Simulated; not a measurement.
# Mn2F4, r2SCAN +U: a self-consistent calculation at fixed positions

Program: an electronic-structure code (development build), plane waves with its own PAW datasets. The cell is a known structure type with other elements put in, at an estimated volume. It was generated, and needn't be a real material.

## Input

Lengths are in Å, energies in eV and positions fractional. Keys for the starting density, mixing and convergence are left out.

```yaml
crystal:
  lattice:
    - [0.0, 4.883802, 4.883802]
    - [2.441901, 0.0, 2.441901]
    - [2.441901, 2.441901, 0.0]
  atoms:
    - { symbol: Mn, position: [0.0, 0.0, 0.0], spin: 4.5 }
    - { symbol: Mn, position: [0.5, 0.0, 0.0], spin: -4.5 }
    - { symbol: F, position: [0.125, 0.25, 0.25] }
    - { symbol: F, position: [0.625, 0.25, 0.25] }
    - { symbol: F, position: [0.375, 0.75, 0.75] }
    - { symbol: F, position: [0.875, 0.75, 0.75] }
kpoints:
  mp_grid: { grid: [3, 6, 6], shift: [0.0, 0.0, 0.0] }
magnetization:
  spin_polarized: true
scf:
  occupations: { method: fermi_dirac }
hamiltonian:
  pseudopotentials: { kind: paw }
  xc: r2scan
  hubbard:
    projectors: all-electron-ortho-atomic
    sites: [{ species: Mn, l: d, u_eff: 1.28 }]
basis:
  ecutwfc: 500
```

## Result

- Free energy: -11051.4615 eV per cell, -1841.9103 eV per atom (its zero depends on the PAW datasets)
- Energy extrapolated to zero smearing: -11051.4615 eV per cell
- Valence electrons: 58
- k-points at the start of the run: 16
- Spin: collinear
- Total spin moment of the cell: about 0.0 μB

Electrons near each atom are the smooth valence density's integral over a sphere (radii in Å: Mn 1.40, F 0.96). The spheres may overlap, only waves up to 11 Å⁻¹ are summed, and the values aren't ionic charges. The spin moments are the program's own, from other spheres that don't overlap.

| Atom | Electrons | Spin moment, μB |
|---|---|---|
| Mn 1 | 14.37 | 4.26 |
| Mn 2 | 14.37 | -4.26 |
| F 3 | 6.84 | 0.05 |
| F 4 | 6.84 | -0.05 |
| F 5 | 6.84 | -0.05 |
| F 6 | 6.84 | 0.05 |

Long-wave Fourier components of the smooth valence density, as its integral over the cell times exp(-iG·r), in electrons:

| h k l | d, Å | Re | Im |
|---|---|---|---|
| 0 1 0 | 2.820 | 20.0 | 0.00 |
| 2 0 0 | 2.820 | 20.0 | 0.00 |
| 0 0 1 | 2.820 | 20.0 | 0.00 |
| 2 1 1 | 2.820 | 20.0 | 0.00 |
| 0 1 1 | 2.442 | -1.26 | 0.00 |
| 2 0 1 | 2.442 | -1.26 | 0.00 |
| 2 1 0 | 2.442 | -1.26 | 0.00 |
| 0 1 -1 | 1.727 | 26.5 | 0.00 |
| 2 0 -1 | 1.727 | 26.5 | 0.00 |
| 2 2 1 | 1.727 | 26.5 | 0.00 |
| 2 -1 0 | 1.727 | 26.5 | 0.00 |
| 4 1 1 | 1.727 | 26.5 | 0.00 |
| 2 1 2 | 1.727 | 26.5 | 0.00 |
| 0 1 2 | 1.472 | 10.4 | 0.00 |

This state isn't known to be the ground state.
